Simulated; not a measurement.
# HgLi2, r2SCAN: a self-consistent calculation at fixed positions

Program: an electronic-structure code (development build), plane waves with its own PAW datasets. The cell is a known structure type with other elements put in, at an estimated volume. It was generated, and needn't be a real material.

## Input

Lengths are in Å, energies in eV and positions fractional. Keys for the starting density, mixing and convergence are left out.

```yaml
crystal:
  lattice:
    - [0.0, 3.074001, 3.074001]
    - [3.074001, 0.0, 3.074001]
    - [3.074001, 3.074001, 0.0]
  atoms:
    - { symbol: Hg, position: [0.0, 0.0, 0.0] }
    - { symbol: Li, position: [0.25, 0.25, 0.25] }
    - { symbol: Li, position: [0.75, 0.75, 0.75] }
kpoints:
  mp_grid: { grid: [5, 5, 5], shift: [0.0, 0.0, 0.0] }
magnetization:
  spin_polarized: false
scf:
  occupations: { method: fermi_dirac }
  lower_state_search: "off"
hamiltonian:
  pseudopotentials: { kind: paw }
  xc: r2scan
basis:
  ecutwfc: 500
```

## Result

- Free energy: -14238.4908 eV per cell, -4746.1636 eV per atom (its zero depends on the PAW datasets)
- Energy extrapolated to zero smearing: -14238.4728 eV per cell
- Valence electrons: 26
- k-points at the start of the run: 10
- Spin: not polarised

Electrons near each atom are the smooth valence density's integral over a sphere (radii in Å: Hg 1.40, Li 1.40). The spheres may overlap, only waves up to 11 Å⁻¹ are summed, and the values aren't ionic charges.

| Atom | Electrons |
|---|---|
| Hg 1 | 18.70 |
| Li 2 | 2.75 |
| Li 3 | 2.75 |

Long-wave Fourier components of the smooth valence density, as its integral over the cell times exp(-iG·r), in electrons:

| h k l | d, Å | Re | Im |
|---|---|---|---|
| 0 0 1 | 3.550 | 14.1 | 0.00 |
| 0 1 0 | 3.550 | 14.1 | 0.00 |
| 1 0 0 | 3.550 | 14.1 | 0.00 |
| 1 1 1 | 3.550 | 14.1 | 0.00 |
| 0 1 1 | 3.074 | 9.09 | 0.00 |
| 1 0 1 | 3.074 | 9.09 | 0.00 |
| 1 1 0 | 3.074 | 9.09 | 0.00 |
| 1 2 1 | 2.174 | 11.9 | 0.00 |
| 2 1 1 | 2.174 | 11.9 | 0.00 |
| 0 1 -1 | 2.174 | 11.9 | 0.00 |
| 1 0 -1 | 2.174 | 11.9 | 0.00 |
| 1 1 2 | 2.174 | 11.9 | 0.00 |
| 1 -1 0 | 2.174 | 11.9 | 0.00 |
| 1 1 -1 | 1.854 | 6.79 | 0.00 |

This state isn't known to be the ground state.
